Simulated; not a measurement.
# Mo4B8, PBE: a self-consistent calculation at fixed positions

Program: an electronic-structure code (development build), plane waves with its own PAW datasets. The cell is strained, with displaced atoms. It was generated, and needn't be a real material.

## Input

Lengths are in Å, energies in eV and positions fractional. Keys for the starting density, mixing and convergence are left out.

```yaml
crystal:
  lattice:
    - [4.672046, 2.679677, -0.018556]
    - [-3.179744, 5.472018, -0.011549]
    - [-0.006523, -0.010572, 3.149976]
  atoms:
    - { symbol: Mo, position: [0.003008, 0.996655, 0.001102] }
    - { symbol: Mo, position: [0.997809, 0.503455, 0.985374] }
    - { symbol: Mo, position: [0.498617, 0.249562, 0.998017] }
    - { symbol: Mo, position: [0.495172, 0.746609, 0.012125] }
    - { symbol: B, position: [0.171368, 0.250539, 0.496367] }
    - { symbol: B, position: [0.160996, 0.754238, 0.518146] }
    - { symbol: B, position: [0.673305, 0.994982, 0.495446] }
    - { symbol: B, position: [0.668103, 0.499409, 0.532797] }
    - { symbol: B, position: [0.331851, 0.987686, 0.514035] }
    - { symbol: B, position: [0.321225, 0.496002, 0.501441] }
    - { symbol: B, position: [0.832119, 0.24631, 0.504914] }
    - { symbol: B, position: [0.835776, 0.749159, 0.514111] }
kpoints:
  mp_grid: { grid: [4, 3, 6], shift: [0.5, 0.0, 0.0] }
magnetization:
  spin_polarized: false
scf:
  occupations: { method: fermi_dirac }
  lower_state_search: "off"
hamiltonian:
  pseudopotentials: { kind: paw }
  xc: pbe
basis:
  ecutwfc: 420
```

## Result

- Free energy: -21074.4418 eV per cell, -1756.2035 eV per atom (its zero depends on the PAW datasets)
- Energy extrapolated to zero smearing: -21074.3476 eV per cell
- Valence electrons: 80
- k-points at the start of the run: 36
- Spin: not polarised

Electrons near each atom are the smooth valence density's integral over a sphere (radii in Å: Mo 1.40, B 1.15). The spheres may overlap, only waves up to 11 Å⁻¹ are summed, and the values aren't ionic charges.

| Atom | Electrons |
|---|---|
| Mo 1 | 13.04 |
| Mo 2 | 13.05 |
| Mo 3 | 12.98 |
| Mo 4 | 13.01 |
| B 5 | 3.34 |
| B 6 | 3.46 |
| B 7 | 3.34 |
| B 8 | 3.32 |
| B 9 | 3.36 |
| B 10 | 3.35 |
| B 11 | 3.31 |
| B 12 | 3.42 |

Long-wave Fourier components of the smooth valence density, as the integral over the cell of the density times exp(-iG·r), in electrons:

| h k l | d, Å | Re | Im |
|---|---|---|---|
| 0 1 0 | 6.329 | -0.13 | 0.72 |
| 1 0 0 | 5.386 | 0.32 | -0.55 |
| 1 -1 0 | 4.113 | -0.04 | -0.75 |
| 1 1 0 | 4.090 | 0.39 | 0.29 |
| 0 2 0 | 3.164 | -0.04 | 0.05 |
| 0 0 1 | 3.150 | 20.6 | 0.95 |
| 0 1 -1 | 2.824 | -0.56 | 1.11 |
| 0 1 1 | 2.816 | 0.19 | -0.75 |
| 1 -2 0 | 2.735 | 22.8 | 0.08 |
| 1 0 -1 | 2.727 | -0.05 | -1.31 |
| 1 2 0 | 2.722 | 23.3 | 0.39 |
| 1 0 1 | 2.711 | -0.34 | 0.76 |
| 2 0 0 | 2.693 | 22.3 | 0.42 |
| 1 1 -1 | 2.505 | 0.69 | 0.47 |

This state isn't known to be the ground state.
